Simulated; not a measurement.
# In2Ca2, RPBE with spin-orbit coupling: a self-consistent calculation at fixed positions

Program: an electronic-structure code (development build), plane waves with its own PAW datasets. The cell is a known structure type with other elements put in, at an estimated volume. It was generated, and needn't be a real material.

## Input

Lengths are in Å, energies in eV and positions fractional. Keys for the starting density, mixing and convergence are left out.

```yaml
crystal:
  lattice:
    - [0.0, 3.799789, 3.799789]
    - [3.799789, 0.0, 3.799789]
    - [3.799789, 3.799789, 0.0]
  atoms:
    - { symbol: In, position: [0.5, 0.5, 0.5] }
    - { symbol: In, position: [0.75, 0.75, 0.75] }
    - { symbol: Ca, position: [0.0, 0.0, 0.0] }
    - { symbol: Ca, position: [0.25, 0.25, 0.25] }
kpoints:
  mp_grid: { grid: [4, 4, 4], shift: [0.0, 0.0, 0.0] }
magnetization:
  noncollinear: true
  spin_orbit: true
scf:
  occupations: { method: fermi_dirac }
hamiltonian:
  pseudopotentials: { kind: paw_fr }
  xc: rpbe
basis:
  ecutwfc: 420
```

## Result

- Free energy: -14859.5520 eV per cell, -3714.8880 eV per atom (its zero depends on the PAW datasets)
- Energy extrapolated to zero smearing: -14859.5099 eV per cell
- Valence electrons: 46
- k-points at the start of the run: 8
- Spin: spinor wavefunctions, with every site's spin moment under 0.01 μB

Electrons near each atom are the smooth valence density's integral over a sphere (radii in Å: In 1.40, Ca 1.40). The spheres may overlap, only waves up to 11 Å⁻¹ are summed, and the values aren't ionic charges.

| Atom | Electrons |
|---|---|
| In 1 | 11.44 |
| In 2 | 11.44 |
| Ca 3 | 8.48 |
| Ca 4 | 8.48 |

Long-wave Fourier components of the smooth valence density, as its integral over the cell times exp(-iG·r), in electrons:

| h k l | d, Å | Re | Im |
|---|---|---|---|
| 0 1 0 | 4.388 | -2.66 | 2.66 |
| 1 0 0 | 4.388 | -2.66 | 2.66 |
| 0 0 1 | 4.388 | -2.66 | 2.66 |
| 1 1 1 | 4.388 | -2.66 | -2.66 |
| 1 -1 0 | 2.687 | 23.6 | 0.00 |
| 1 2 1 | 2.687 | 23.6 | 0.00 |
| 2 1 1 | 2.687 | 23.6 | 0.00 |
| 0 1 -1 | 2.687 | 23.6 | 0.00 |
| 1 0 -1 | 2.687 | 23.6 | 0.00 |
| 1 1 2 | 2.687 | 23.6 | 0.00 |
| 1 2 0 | 2.291 | -1.31 | -1.31 |
| 1 -1 1 | 2.291 | -1.31 | 1.31 |
| 1 -1 -1 | 2.291 | -1.31 | -1.31 |
| 2 1 0 | 2.291 | -1.31 | -1.31 |

This state isn't known to be the ground state.
